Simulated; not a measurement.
# Cu4O4H4F4, revPBE: a self-consistent calculation at fixed positions

Program: an electronic-structure code (development build), plane waves with its own PAW datasets. The cell is a known structure type with other elements put in, at an estimated volume. It was generated, and needn't be a real material.

## Input

Lengths are in Å, energies in eV and positions fractional. Keys for the starting density, mixing and convergence are left out.

```yaml
crystal:
  lattice:
    - [10.08321656, 0.0, 0.0]
    - [0.0, 3.06844062, 0.0]
    - [0.0, 0.0, 4.64973574]
  atoms:
    - { symbol: Cu, position: [0.13816, 0.75, 0.5313] }
    - { symbol: Cu, position: [0.36184, 0.25, 0.0313] }
    - { symbol: Cu, position: [0.63816, 0.75, 0.9687] }
    - { symbol: Cu, position: [0.86184, 0.25, 0.4687] }
    - { symbol: O, position: [0.449, 0.75, 0.787] }
    - { symbol: O, position: [0.051, 0.25, 0.287] }
    - { symbol: O, position: [0.949, 0.75, 0.713] }
    - { symbol: O, position: [0.551, 0.25, 0.213] }
    - { symbol: H, position: [0.9394, 0.75, 0.9029] }
    - { symbol: H, position: [0.5606, 0.25, 0.4029] }
    - { symbol: H, position: [0.4394, 0.75, 0.5971] }
    - { symbol: H, position: [0.0606, 0.25, 0.0971] }
    - { symbol: F, position: [0.204, 0.25, 0.774] }
    - { symbol: F, position: [0.296, 0.75, 0.274] }
    - { symbol: F, position: [0.704, 0.25, 0.726] }
    - { symbol: F, position: [0.796, 0.75, 0.226] }
kpoints:
  mp_grid: { grid: [2, 6, 4], shift: [0.0, 0.0, 0.5] }
magnetization:
  spin_polarized: false
scf:
  occupations: { method: fermi_dirac }
  lower_state_search: "off"
hamiltonian:
  pseudopotentials: { kind: paw }
  xc: revpbe
basis:
  ecutwfc: 420
```

## Result

- Free energy: -32087.0668 eV per cell, -2005.4417 eV per atom (its zero depends on the PAW datasets)
- Energy extrapolated to zero smearing: -32086.8263 eV per cell
- Valence electrons: 132
- k-points at the start of the run: 16
- Spin: not polarised

Electrons near each atom are the smooth valence density's integral over a sphere (radii in Å: Cu 1.40, O 0.95, H 0.66, F 0.96). The spheres may overlap, only waves up to 11 Å⁻¹ are summed, and the values aren't ionic charges.

| Atom | Electrons |
|---|---|
| Cu 1 | 18.76 |
| Cu 2 | 18.76 |
| Cu 3 | 18.76 |
| Cu 4 | 18.76 |
| O 5 | 5.92 |
| O 6 | 5.92 |
| O 7 | 5.92 |
| O 8 | 5.92 |
| H 9 | 1.29 |
| H 10 | 1.29 |
| H 11 | 1.29 |
| H 12 | 1.29 |
| F 13 | 6.74 |
| F 14 | 6.74 |
| F 15 | 6.74 |
| F 16 | 6.74 |

Long-wave Fourier components of the smooth valence density, as its integral over the cell times exp(-iG·r), in electrons:

| h k l | d, Å | Re | Im |
|---|---|---|---|
| 2 0 0 | 5.042 | -13.0 | 0.00 |
| 1 0 1 | 4.222 | -42.8 | 0.00 |
| 1 0 -1 | 4.222 | -42.8 | 0.00 |
| 2 0 1 | 3.418 | 12.0 | 0.00 |
| 2 0 -1 | 3.418 | -12.0 | 0.00 |
| 3 0 1 | 2.724 | 42.6 | 0.00 |
| 3 0 -1 | 2.724 | 42.6 | 0.00 |
| 2 1 0 | 2.621 | 31.5 | 0.00 |
| 2 -1 0 | 2.621 | -31.5 | 0.00 |
| 0 1 1 | 2.561 | -7.46 | 0.00 |
| 0 1 -1 | 2.561 | 7.46 | 0.00 |
| 4 0 0 | 2.521 | -37.8 | 0.00 |
| 1 1 1 | 2.482 | -41.6 | 0.00 |
| 1 1 -1 | 2.482 | -41.6 | 0.00 |

This state isn't known to be the ground state.
